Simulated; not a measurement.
# O8Pr2Si2, a composed functional: a self-consistent calculation at fixed positions

Program: an electronic-structure code (development build), plane waves with its own PAW datasets. The cell is a known structure type with other elements put in, at an estimated volume. It was generated, and needn't be a real material.

## Input

Lengths are in Å, energies in eV and positions fractional. Keys for the starting density, mixing and convergence are left out.

```yaml
crystal:
  lattice:
    - [-3.59594485, 3.59594485, 3.1738686]
    - [3.59594485, -3.59594485, 3.1738686]
    - [3.59594485, 3.59594485, -3.1738686]
  atoms:
    - { symbol: O, position: [0.526, 0.357, 0.169] }
    - { symbol: O, position: [0.107, 0.438, 0.331] }
    - { symbol: O, position: [0.188, 0.357, 0.831] }
    - { symbol: O, position: [0.107, 0.776, 0.669] }
    - { symbol: O, position: [0.224, 0.893, 0.331] }
    - { symbol: O, position: [0.643, 0.474, 0.831] }
    - { symbol: O, position: [0.562, 0.893, 0.669] }
    - { symbol: O, position: [0.643, 0.812, 0.169] }
    - { symbol: Pr, position: [0.0, 0.0, 0.0] }
    - { symbol: Pr, position: [0.75, 0.25, 0.5] }
    - { symbol: Si, position: [0.5, 0.5, 0.0] }
    - { symbol: Si, position: [0.25, 0.75, 0.5] }
kpoints:
  mp_grid: { grid: [4, 4, 4], shift: [0.5, 0.5, 0.5] }
magnetization:
  spin_polarized: false
scf:
  occupations: { method: fermi_dirac }
  lower_state_search: "off"
hamiltonian:
  pseudopotentials: { kind: paw }
  xc:
    exchange: { pbe: { weight: 1.0, kappa: 1.223, mu: 0.1738 } }
    correlation: { pbe: { weight: 1.0, beta: 0.0849 } }
basis:
  ecutwfc: 420
```

## Result

- Free energy: -19541.9195 eV per cell, -1628.4933 eV per atom (its zero depends on the PAW datasets)
- Energy extrapolated to zero smearing: -19541.5883 eV per cell
- Valence electrons: 82
- k-points at the start of the run: 11
- Spin: not polarised

Electrons near each atom are the smooth valence density's integral over a sphere (radii in Å: O 0.95, Pr 1.40, Si 1.40). The spheres may overlap, only waves up to 11 Å⁻¹ are summed, and the values aren't ionic charges.

| Atom | Electrons |
|---|---|
| O 1 | 5.85 |
| O 2 | 5.85 |
| O 3 | 5.85 |
| O 4 | 5.85 |
| O 5 | 5.85 |
| O 6 | 5.85 |
| O 7 | 5.85 |
| O 8 | 5.85 |
| Pr 9 | 10.17 |
| Pr 10 | 10.17 |
| Si 11 | 9.55 |
| Si 12 | 9.55 |

Long-wave Fourier components of the smooth valence density, as its integral over the cell times exp(-iG·r), in electrons:

| h k l | d, Å | Re | Im |
|---|---|---|---|
| 0 1 0 | 4.759 | 0.76 | -0.76 |
| 0 1 -1 | 4.759 | 0.76 | 0.76 |
| 1 0 0 | 4.759 | 0.76 | 0.76 |
| 1 0 -1 | 4.759 | 0.76 | -0.76 |
| 1 -1 1 | 3.596 | 26.0 | 0.00 |
| 1 -1 -1 | 3.596 | 26.0 | 0.00 |
| 0 1 1 | 2.869 | -2.44 | -2.44 |
| 0 1 -2 | 2.869 | -2.44 | 2.44 |
| 1 0 1 | 2.869 | -2.44 | 2.44 |
| 1 0 -2 | 2.869 | -2.44 | -2.44 |
| 1 -2 0 | 2.869 | -2.44 | 2.44 |
| 1 -2 1 | 2.869 | -2.44 | -2.44 |
| 2 -1 0 | 2.869 | -2.44 | 2.44 |
| 2 -1 -1 | 2.869 | -2.44 | -2.44 |

This state isn't known to be the ground state.
